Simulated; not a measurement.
# Nd2Rh2SiN, PBE: a self-consistent calculation at fixed positions

Program: an electronic-structure code (development build), plane waves with its own PAW datasets. The cell is a known structure type with other elements put in, then strained and with its atoms displaced. It was generated, and needn't be a real material.

## Input

Lengths are in Å, energies in eV and positions fractional. Keys for the starting density, mixing and convergence are left out.

```yaml
crystal:
  lattice:
    - [-2.011181, 3.092399, 4.514809]
    - [4.028141, 0.000681, 0.002116]
    - [2.012224, 3.084066, -4.508639]
  atoms:
    - { symbol: Nd, position: [0.306986, 0.818447, 0.678001] }
    - { symbol: Nd, position: [0.716076, 0.226305, 0.314889] }
    - { symbol: Rh, position: [0.788555, 0.514684, 0.808456] }
    - { symbol: Rh, position: [0.197266, 0.486017, 0.2145] }
    - { symbol: Si, position: [0.010309, 0.989954, 0.005614] }
    - { symbol: "N", position: [0.479678, 0.45541, 0.518985] }
kpoints:
  mp_grid: { grid: [4, 5, 4], shift: [0.5, 0.0, 0.0] }
magnetization:
  spin_polarized: false
scf:
  occupations: { method: fermi_dirac }
  lower_state_search: "off"
hamiltonian:
  pseudopotentials: { kind: paw }
  xc: pbe
basis:
  ecutwfc: 420
```

## Result

- Free energy: -28488.5890 eV per cell, -4748.0982 eV per atom (its zero depends on the PAW datasets)
- Energy extrapolated to zero smearing: -28488.0039 eV per cell
- Valence electrons: 71
- k-points at the start of the run: 40
- Spin: not polarised

Electrons near each atom are the smooth valence density's integral over a sphere (radii in Å: Nd 1.40, Rh 1.40, Si 1.40, N 1.02). The spheres may overlap, only waves up to 11 Å⁻¹ are summed, and the values aren't ionic charges.

| Atom | Electrons |
|---|---|
| Nd 1 | 11.59 |
| Nd 2 | 11.55 |
| Rh 3 | 16.86 |
| Rh 4 | 16.97 |
| Si 5 | 3.80 |
| N 6 | 5.11 |

Long-wave Fourier components of the smooth valence density, as its integral over the cell times exp(-iG·r), in electrons:

| h k l | d, Å | Re | Im |
|---|---|---|---|
| 1 0 0 | 5.102 | 0.62 | 0.06 |
| 0 0 1 | 5.093 | -2.01 | -0.35 |
| 1 0 -1 | 4.513 | 19.2 | 5.60 |
| 0 1 0 | 3.680 | -22.0 | -1.55 |
| 1 -1 -1 | 3.677 | -19.8 | -2.66 |
| 0 1 1 | 3.374 | -18.6 | 3.08 |
| 1 -1 0 | 3.373 | -14.5 | -2.03 |
| 1 0 1 | 3.088 | -0.27 | -0.27 |
| 2 0 -1 | 2.707 | 12.6 | -1.92 |
| 1 1 0 | 2.705 | 5.73 | -1.07 |
| 1 0 -2 | 2.703 | 13.8 | -1.23 |
| 2 -1 -1 | 2.702 | 8.81 | -0.67 |
| 0 1 -1 | 2.702 | 8.07 | -0.36 |
| 1 -1 -2 | 2.700 | 3.92 | -1.06 |

This state isn't known to be the ground state.
